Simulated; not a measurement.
# Mg4Sn4Y4, a composed functional: a self-consistent calculation at fixed positions

Program: an electronic-structure code (development build), plane waves with its own PAW datasets. The cell is a known structure type with other elements put in, then strained and with its atoms displaced. It was generated, and needn't be a real material.

## Input

Lengths are in Å, energies in eV and positions fractional. Keys for the starting density, mixing and convergence are left out.

```yaml
crystal:
  lattice:
    - [7.715631, 0.02003, -0.07241]
    - [0.01168, 4.355563, -0.050083]
    - [-0.083997, -0.099629, 8.736767]
  atoms:
    - { symbol: Mg, position: [0.13686, 0.277958, 0.048114] }
    - { symbol: Mg, position: [0.381738, 0.738766, 0.554513] }
    - { symbol: Mg, position: [0.640047, 0.256121, 0.439656] }
    - { symbol: Mg, position: [0.819424, 0.741354, 0.954256] }
    - { symbol: Sn, position: [0.290151, 0.253582, 0.361002] }
    - { symbol: Sn, position: [0.241779, 0.832585, 0.884768] }
    - { symbol: Sn, position: [0.809708, 0.300799, 0.119449] }
    - { symbol: Sn, position: [0.738996, 0.747608, 0.626858] }
    - { symbol: "Y", position: [0.022182, 0.317991, 0.683676] }
    - { symbol: "Y", position: [0.495528, 0.733132, 0.172263] }
    - { symbol: "Y", position: [0.529731, 0.229413, 0.813589] }
    - { symbol: "Y", position: [0.976162, 0.761813, 0.303125] }
kpoints:
  mp_grid: { grid: [3, 4, 2], shift: [0.0, 0.0, 0.0] }
magnetization:
  spin_polarized: false
scf:
  occupations: { method: fermi_dirac }
  lower_state_search: "off"
hamiltonian:
  pseudopotentials: { kind: paw }
  xc: { exchange: r2scan, correlation: pbe }
basis:
  ecutwfc: 500
```

## Result

- Free energy: -47301.0854 eV per cell, -3941.7571 eV per atom (its zero depends on the PAW datasets)
- Energy extrapolated to zero smearing: -47300.9683 eV per cell
- Valence electrons: 140
- k-points at the start of the run: 14
- Spin: not polarised

Electrons near each atom are the smooth valence density's integral over a sphere (radii in Å: Mg 1.40, Sn 1.40, Y 1.40). The spheres may overlap, only waves up to 11 Å⁻¹ are summed, and the values aren't ionic charges.

| Atom | Electrons |
|---|---|
| Mg 1 | 9.15 |
| Mg 2 | 9.00 |
| Mg 3 | 9.02 |
| Mg 4 | 9.17 |
| Sn 5 | 12.44 |
| Sn 6 | 12.48 |
| Sn 7 | 12.63 |
| Sn 8 | 12.50 |
| Y 9 | 8.77 |
| Y 10 | 8.82 |
| Y 11 | 8.84 |
| Y 12 | 8.84 |

Long-wave Fourier components of the smooth valence density, as its integral over the cell times exp(-iG·r), in electrons:

| h k l | d, Å | Re | Im |
|---|---|---|---|
| 0 0 1 | 8.734 | 3.48 | -1.30 |
| 1 0 0 | 7.715 | -1.58 | 3.39 |
| 1 0 -1 | 5.837 | 14.0 | 1.59 |
| 1 0 1 | 5.729 | 11.9 | -2.63 |
| 0 0 2 | 4.367 | 5.93 | -1.58 |
| 0 1 0 | 4.355 | -3.59 | -0.03 |
| 0 1 -1 | 3.933 | 14.8 | -4.25 |
| 0 1 1 | 3.862 | -11.4 | 4.04 |
| 2 0 0 | 3.857 | -17.1 | 5.62 |
| 1 0 -2 | 3.832 | -22.9 | 7.08 |
| 1 1 0 | 3.800 | -7.86 | -9.62 |
| 1 -1 0 | 3.784 | 0.48 | -2.95 |
| 1 0 2 | 3.770 | 19.3 | -4.37 |
| 2 0 -1 | 3.553 | -10.5 | 1.90 |

This state isn't known to be the ground state.
